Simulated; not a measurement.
# O4Zr2, PBE: a self-consistent calculation at fixed positions

Program: an electronic-structure code (development build), plane waves with its own PAW datasets. The cell is strained, with displaced atoms. It was generated, and needn't be a real material.

## Input

Lengths are in Å, energies in eV and positions fractional. Keys for the starting density, mixing and convergence are left out.

```yaml
crystal:
  lattice:
    - [3.62291591, -0.10190908, -0.02325834]
    - [-0.10190908, 3.57675857, 0.06955076]
    - [-0.03355594, 0.10034429, 5.08764801]
  atoms:
    - { symbol: O, position: [0.0002977, 0.50814733, 0.042186] }
    - { symbol: O, position: [0.01118572, 0.49360986, 0.54740432] }
    - { symbol: O, position: [0.51143533, 0.01057519, 0.45411516] }
    - { symbol: O, position: [0.50519094, 0.99992292, 0.94313174] }
    - { symbol: Zr, position: [0.0032104, 0.00845191, 0.00180406] }
    - { symbol: Zr, position: [0.48022202, 0.51674352, 0.49560949] }
kpoints:
  mp_grid: { grid: [5, 5, 4], shift: [0.0, 0.0, 0.0] }
magnetization:
  spin_polarized: false
scf:
  occupations: { method: fermi_dirac, width: 0.1253 }
  lower_state_search: "off"
hamiltonian:
  pseudopotentials: { kind: paw }
  xc: pbe
basis:
  ecutwfc: 420
```

## Result

- Free energy: -10638.0176 eV per cell, -1773.0029 eV per atom (its zero depends on the PAW datasets)
- Energy extrapolated to zero smearing: -10638.0176 eV per cell
- Valence electrons: 48
- k-points at the start of the run: 51
- Spin: not polarised

Electrons near each atom are the smooth valence density's integral over a sphere (radii in Å: O 0.95, Zr 1.40). The spheres may overlap, only waves up to 11 Å⁻¹ are summed, and the values aren't ionic charges.

| Atom | Electrons |
|---|---|
| O 1 | 6.04 |
| O 2 | 6.02 |
| O 3 | 6.04 |
| O 4 | 5.98 |
| Zr 5 | 11.90 |
| Zr 6 | 12.05 |

Long-wave Fourier components of the smooth valence density, as its integral over the cell times exp(-iG·r), in electrons:

| h k l | d, Å | Re | Im |
|---|---|---|---|
| 0 0 1 | 5.085 | -0.08 | 0.19 |
| 1 0 0 | 3.618 | 0.04 | -0.87 |
| 0 1 0 | 3.571 | 0.02 | 0.08 |
| 0 1 1 | 2.977 | 11.7 | 0.00 |
| 1 0 -1 | 2.964 | 11.7 | 0.81 |
| 1 0 1 | 2.932 | 11.8 | 0.68 |
| 0 1 -1 | 2.870 | 11.1 | -0.47 |
| 1 -1 0 | 2.616 | -6.79 | 1.73 |
| 0 0 2 | 2.542 | 23.5 | 0.71 |
| 1 1 0 | 2.473 | -6.55 | 0.76 |
| 1 -1 -1 | 2.361 | 0.32 | -0.83 |
| 1 -1 1 | 2.292 | -0.05 | -1.77 |
| 1 1 1 | 2.241 | 0.11 | -1.15 |
| 1 1 -1 | 2.207 | -0.10 | -0.15 |

This state isn't known to be the ground state.
